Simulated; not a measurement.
# O3Se2Co2Pr2, r2SCAN: a self-consistent calculation at fixed positions

Program: an electronic-structure code (development build), plane waves with its own PAW datasets. The cell is a known structure type with other elements put in, at an estimated volume. It was generated, and needn't be a real material.

## Input

Lengths are in Å, energies in eV and positions fractional. Keys for the starting density, mixing and convergence are left out.

```yaml
crystal:
  lattice:
    - [0.0, 4.07392257, 0.0]
    - [4.07398299, 0.0, 0.0]
    - [2.03699099, 2.03696179, -9.21919219]
  atoms:
    - { symbol: O, position: [0.25, 0.75, 0.5] }
    - { symbol: O, position: [0.75, 0.25, 0.5] }
    - { symbol: O, position: [0.5, 0.5, 0.0] }
    - { symbol: Se, position: [0.09533, 0.09533, 0.80934] }
    - { symbol: Se, position: [0.90467, 0.90467, 0.19066] }
    - { symbol: Co, position: [0.0, 0.5, 0.0] }
    - { symbol: Co, position: [0.5, 0.0, 0.0] }
    - { symbol: Pr, position: [0.6837, 0.6837, 0.6326] }
    - { symbol: Pr, position: [0.3163, 0.3163, 0.3674] }
kpoints:
  mp_grid: { grid: [5, 5, 2], shift: [0.5, 0.5, 0.5] }
magnetization:
  spin_polarized: false
scf:
  occupations: { method: fermi_dirac }
  lower_state_search: standard
hamiltonian:
  pseudopotentials: { kind: paw }
  xc: r2scan
basis:
  ecutwfc: 500
```

## Result

- Free energy: -36828.9781 eV per cell, -4092.1087 eV per atom (its zero depends on the PAW datasets)
- Energy extrapolated to zero smearing: -36828.6023 eV per cell
- Valence electrons: 110
- k-points at the start of the run: 25
- Spin: not polarised

Electrons near each atom are the smooth valence density's integral over a sphere (radii in Å: O 0.95, Se 1.40, Co 1.39, Pr 1.40). The spheres may overlap, only waves up to 11 Å⁻¹ are summed, and the values aren't ionic charges.

| Atom | Electrons |
|---|---|
| O 1 | 5.72 |
| O 2 | 5.72 |
| O 3 | 5.65 |
| Se 4 | 15.06 |
| Se 5 | 15.06 |
| Co 6 | 16.44 |
| Co 7 | 16.44 |
| Pr 8 | 10.35 |
| Pr 9 | 10.35 |

Long-wave Fourier components of the smooth valence density, as its integral over the cell times exp(-iG·r), in electrons:

| h k l | d, Å | Re | Im |
|---|---|---|---|
| 0 0 1 | 9.219 | 22.3 | 0.00 |
| 0 0 2 | 4.610 | 24.3 | 0.00 |
| 0 1 1 | 3.978 | 9.66 | 0.00 |
| 0 1 0 | 3.978 | 9.63 | 0.00 |
| 1 0 0 | 3.978 | 9.63 | 0.00 |
| 1 0 1 | 3.978 | 9.66 | 0.00 |
| 0 1 2 | 3.396 | 2.29 | 0.00 |
| 0 1 -1 | 3.396 | 2.30 | 0.00 |
| 1 0 2 | 3.396 | 2.29 | 0.00 |
| 1 0 -1 | 3.396 | 2.30 | 0.00 |
| 0 0 3 | 3.073 | 9.93 | 0.00 |
| 1 -1 0 | 2.881 | 2.56 | 0.00 |
| 1 1 1 | 2.881 | 2.56 | 0.00 |
| 1 1 0 | 2.750 | -10.4 | 0.00 |

This state isn't known to be the ground state.
